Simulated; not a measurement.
# Sr2H2Br2, r2SCAN +U: a self-consistent calculation at fixed positions

Program: an electronic-structure code (development build), plane waves with its own PAW datasets. The cell matches entry 9009182 of the Crystallography Open Database, at 1.015 times its volume per atom.

## Input

Lengths are in Å, energies in eV and positions fractional. Keys for the starting density, mixing and convergence are left out.

```yaml
crystal:
  lattice:
    - [4.275301, 0.0, 0.0]
    - [0.0, 4.275301, 0.0]
    - [0.0, 0.0, 7.326503]
  atoms:
    - { symbol: Sr, position: [0.0, 0.5, 0.155] }
    - { symbol: Sr, position: [0.5, 0.0, 0.845] }
    - { symbol: H, position: [0.0, 0.0, 0.0] }
    - { symbol: H, position: [0.5, 0.5, 0.0] }
    - { symbol: Br, position: [0.0, 0.5, 0.68] }
    - { symbol: Br, position: [0.5, 0.0, 0.32] }
kpoints:
  mp_grid: { grid: [4, 4, 3], shift: [0.0, 0.0, 0.0] }
magnetization:
  spin_polarized: false
scf:
  occupations: { method: fermi_dirac }
  lower_state_search: "off"
hamiltonian:
  pseudopotentials: { kind: paw }
  xc: r2scan
  hubbard:
    projectors: all-electron-ortho-atomic
    sites: [{ species: Br, l: p, u_eff: 1.27 }]
basis:
  ecutwfc: 500
```

## Result

- Free energy: -12737.0200 eV per cell, -2122.8367 eV per atom (its zero depends on the PAW datasets)
- Energy extrapolated to zero smearing: -12737.0200 eV per cell
- Valence electrons: 36
- k-points at the start of the run: 12
- Spin: not polarised

Electrons near each atom are the smooth valence density's integral over a sphere (radii in Å: Sr 1.40, H 0.66, Br 1.40). The spheres may overlap, only waves up to 11 Å⁻¹ are summed, and the values aren't ionic charges.

| Atom | Electrons |
|---|---|
| Sr 1 | 8.00 |
| Sr 2 | 8.00 |
| H 3 | 0.69 |
| H 4 | 0.69 |
| Br 5 | 6.15 |
| Br 6 | 6.15 |

Eigenvalues of the Hubbard occupation matrices (for one spin):

- Br 5 4p: 0.96 0.96 0.97
- Br 6 4p: 0.96 0.96 0.97

Long-wave Fourier components of the smooth valence density, as its integral over the cell times exp(-iG·r), in electrons:

| h k l | d, Å | Re | Im |
|---|---|---|---|
| 0 0 1 | 7.327 | 6.28 | 0.00 |
| 0 1 1 | 3.693 | 0.00 | 2.16 |
| 0 1 -1 | 3.693 | 0.00 | -2.16 |
| 1 0 1 | 3.693 | 0.00 | -2.16 |
| 1 0 -1 | 3.693 | 0.00 | 2.16 |
| 0 0 2 | 3.663 | -7.26 | 0.00 |
| 1 1 0 | 3.023 | -13.5 | 0.00 |
| 1 -1 0 | 3.023 | -13.5 | 0.00 |
| 1 1 1 | 2.795 | -1.07 | 0.00 |
| 1 1 -1 | 2.795 | -1.07 | 0.00 |
| 1 -1 1 | 2.795 | -1.07 | 0.00 |
| 1 -1 -1 | 2.795 | -1.07 | 0.00 |
| 0 1 2 | 2.782 | 0.00 | 11.7 |
| 0 1 -2 | 2.782 | 0.00 | -11.7 |

This state isn't known to be the ground state.
